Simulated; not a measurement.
# Se, PBE: a self-consistent calculation at fixed positions

Program: an electronic-structure code (development build), plane waves with its own PAW datasets. The system is an isolated atom, molecule or cluster in a periodic box.

## Input

Lengths are in Å, energies in eV and positions fractional. Keys for the starting density, mixing and convergence are left out.

```yaml
crystal:
  lattice:
    - [9.566079, 0.0, 0.0]
    - [0.0, 5.783074, 0.0]
    - [0.0, 0.0, 8.862528]
  atoms:
    - { symbol: Se, position: [0.271092, 0.606772, 0.540233] }
kpoints:
  mp_grid: { grid: [1, 1, 1], shift: [0.0, 0.0, 0.0] }
magnetization:
  spin_polarized: false
scf:
  occupations: { method: fermi_dirac }
  lower_state_search: "off"
hamiltonian:
  pseudopotentials: { kind: paw }
  xc: pbe
basis:
  ecutwfc: 420
```

## Result

- Free energy: -5465.9023 eV per cell, -5465.9023 eV per atom (its zero depends on the PAW datasets)
- Energy extrapolated to zero smearing: -5465.7118 eV per cell
- Valence electrons: 16
- k-points at the start of the run: 1
- Spin: not polarised

Electrons near each atom are the smooth valence density's integral over a sphere (radii in Å: Se 1.40). The spheres may overlap, only waves up to 11 Å⁻¹ are summed, and the values aren't ionic charges.

| Atom | Electrons |
|---|---|
| Se 1 | 14.46 |

Long-wave Fourier components of the smooth valence density, as its integral over the cell times exp(-iG·r), in electrons:

| h k l | d, Å | Re | Im |
|---|---|---|---|
| 1 0 0 | 9.566 | -2.01 | -15.1 |
| 0 0 1 | 8.863 | -14.6 | 3.78 |
| 1 0 1 | 6.501 | 5.43 | 13.4 |
| 1 0 -1 | 6.501 | -1.73 | 14.4 |
| 0 1 0 | 5.783 | -11.1 | 8.80 |
| 1 1 0 | 4.949 | 9.76 | 9.42 |
| 1 -1 0 | 4.949 | -6.95 | 11.6 |
| 0 1 1 | 4.843 | 8.13 | -10.7 |
| 0 1 -1 | 4.843 | 12.3 | -5.47 |
| 2 0 0 | 4.783 | -12.9 | 3.50 |
| 0 0 2 | 4.431 | 11.4 | -6.31 |
| 1 1 1 | 4.321 | -11.3 | -6.37 |
| 1 1 -1 | 4.321 | -6.77 | -11.0 |
| 1 -1 1 | 4.321 | 3.65 | -12.4 |

This state isn't known to be the ground state.
